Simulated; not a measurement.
# Ca2Cr2O8, PBE +U: a self-consistent calculation at fixed positions

Program: an electronic-structure code (development build), plane waves with its own PAW datasets. The cell is strained, with displaced atoms. It was generated, and needn't be a real material.

## Input

Lengths are in Å, energies in eV and positions fractional. Keys for the starting density, mixing and convergence are left out.

```yaml
crystal:
  lattice:
    - [-3.839385, 3.573998, 3.070966]
    - [3.840874, -3.709787, 3.227948]
    - [3.789965, 3.660367, -3.226246]
  atoms:
    - { symbol: Ca, position: [0.002387, 0.001512, 0.995828] }
    - { symbol: Ca, position: [0.756564, 0.253454, 0.503952] }
    - { symbol: Cr, position: [0.49587, 0.495885, 0.996975] }
    - { symbol: Cr, position: [0.240208, 0.742186, 0.488353] }
    - { symbol: O, position: [0.518251, 0.346284, 0.176319] }
    - { symbol: O, position: [0.086103, 0.413804, 0.320847] }
    - { symbol: O, position: [0.166676, 0.336154, 0.828156] }
    - { symbol: O, position: [0.086788, 0.766449, 0.674655] }
    - { symbol: O, position: [0.228784, 0.903, 0.317228] }
    - { symbol: O, position: [0.658832, 0.483909, 0.82932] }
    - { symbol: O, position: [0.577378, 0.911023, 0.666193] }
    - { symbol: O, position: [0.65801, 0.829256, 0.16972] }
kpoints:
  mp_grid: { grid: [4, 4, 4], shift: [0.5, 0.5, 0.5] }
magnetization:
  spin_polarized: true
scf:
  occupations: { method: fermi_dirac }
hamiltonian:
  pseudopotentials: { kind: paw }
  xc: pbe
  hubbard:
    projectors: all-electron-ortho-atomic
    sites: [{ species: Cr, l: d, u_eff: 5.84 }]
basis:
  ecutwfc: 420
```

## Result

- Free energy: -14922.8486 eV per cell, -1243.5707 eV per atom (its zero depends on the PAW datasets)
- Energy extrapolated to zero smearing: -14922.8486 eV per cell
- Valence electrons: 96
- k-points at the start of the run: 32
- Spin: collinear, with every site's spin moment under 0.01 μB

Electrons near each atom are the smooth valence density's integral over a sphere (radii in Å: Ca 1.40, Cr 1.40, O 0.95). The spheres may overlap, only waves up to 11 Å⁻¹ are summed, and the values aren't ionic charges.

| Atom | Electrons |
|---|---|
| Ca 1 | 8.42 |
| Ca 2 | 8.41 |
| Cr 3 | 17.30 |
| Cr 4 | 16.94 |
| O 5 | 5.74 |
| O 6 | 5.71 |
| O 7 | 5.85 |
| O 8 | 5.65 |
| O 9 | 5.73 |
| O 10 | 5.70 |
| O 11 | 5.78 |
| O 12 | 5.69 |

Long-wave Fourier components of the smooth valence density, as its integral over the cell times exp(-iG·r), in electrons:

| h k l | d, Å | Re | Im |
|---|---|---|---|
| 1 -1 0 | 5.283 | 0.17 | -0.44 |
| 0 0 1 | 5.213 | 0.49 | -0.64 |
| 0 1 0 | 4.856 | -8.41 | 7.30 |
| 1 0 -1 | 4.856 | -7.51 | 7.06 |
| 0 1 -1 | 4.851 | -8.42 | -8.30 |
| 1 0 0 | 4.649 | -6.28 | -7.69 |
| 1 -1 -1 | 3.815 | 42.5 | -1.17 |
| 1 -1 1 | 3.614 | 41.8 | 0.88 |
| 1 1 -1 | 3.147 | 0.29 | -0.13 |
| 1 -2 0 | 3.012 | -11.0 | 11.2 |
| 1 0 -2 | 2.986 | -12.0 | -10.4 |
| 2 -1 -1 | 2.962 | -11.1 | -11.1 |
| 1 -2 1 | 2.959 | -10.3 | -10.6 |
| 0 1 1 | 2.937 | -9.12 | -10.4 |

This state isn't known to be the ground state.
